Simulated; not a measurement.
# GeCu2Se4Cd, r2SCAN: a self-consistent calculation at fixed positions

Program: an electronic-structure code (development build), plane waves with its own PAW datasets. The cell is strained, with displaced atoms. It was generated, and needn't be a real material.

## Input

Lengths are in Å, energies in eV and positions fractional. Keys for the starting density, mixing and convergence are left out.

```yaml
crystal:
  lattice:
    - [-0.075809, 5.836328, 0.098078]
    - [5.706984, -0.075809, 0.12831]
    - [2.692223, 2.785961, -5.656367]
  atoms:
    - { symbol: Ge, position: [0.528416, 0.485937, 0.011987] }
    - { symbol: Cu, position: [0.257089, 0.755021, 0.50564] }
    - { symbol: Cu, position: [0.727963, 0.247095, 0.521276] }
    - { symbol: Se, position: [0.435965, 0.392011, 0.721512] }
    - { symbol: Se, position: [0.580544, 0.124497, 0.301869] }
    - { symbol: Se, position: [0.883228, 0.855169, 0.755179] }
    - { symbol: Se, position: [0.092237, 0.551995, 0.310659] }
    - { symbol: Cd, position: [0.96866, 0.053687, 0.008707] }
kpoints:
  mp_grid: { grid: [4, 4, 3], shift: [0.5, 0.0, 0.5] }
magnetization:
  spin_polarized: false
scf:
  occupations: { method: fermi_dirac }
  lower_state_search: "off"
hamiltonian:
  pseudopotentials: { kind: paw }
  xc: r2scan
basis:
  ecutwfc: 500
```

## Result

- Free energy: -47748.2014 eV per cell, -5968.5252 eV per atom (its zero depends on the PAW datasets)
- Energy extrapolated to zero smearing: -47748.1938 eV per cell
- Valence electrons: 136
- k-points at the start of the run: 24
- Spin: not polarised

Electrons near each atom are the smooth valence density's integral over a sphere (radii in Å: Ge 1.40, Cu 1.40, Se 1.40, Cd 1.40). The spheres may overlap, only waves up to 11 Å⁻¹ are summed, and the values aren't ionic charges.

| Atom | Electrons |
|---|---|
| Ge 1 | 12.79 |
| Cu 2 | 18.49 |
| Cu 3 | 18.96 |
| Se 4 | 15.22 |
| Se 5 | 15.24 |
| Se 6 | 15.11 |
| Se 7 | 15.03 |
| Cd 8 | 18.67 |

Long-wave Fourier components of the smooth valence density, as its integral over the cell times exp(-iG·r), in electrons:

| h k l | d, Å | Re | Im |
|---|---|---|---|
| 0 0 1 | 5.763 | -16.9 | 2.56 |
| 1 0 0 | 5.277 | -1.02 | 8.27 |
| 0 1 0 | 5.203 | -0.49 | -9.73 |
| 1 0 1 | 5.134 | 4.36 | 5.70 |
| 0 1 1 | 5.022 | 1.19 | -2.56 |
| 1 -1 0 | 4.134 | -8.04 | -2.62 |
| 1 1 1 | 4.022 | -6.02 | 3.00 |
| 1 1 0 | 3.387 | 49.0 | 40.8 |
| 1 -1 1 | 3.372 | 64.0 | 46.4 |
| 1 -1 -1 | 3.346 | 53.2 | -32.9 |
| 1 0 -1 | 3.260 | 13.6 | 8.02 |
| 0 1 -1 | 3.254 | 11.0 | -3.58 |
| 1 1 2 | 3.217 | 46.4 | -54.2 |
| 1 0 2 | 3.159 | 6.12 | 5.78 |

This state isn't known to be the ground state.
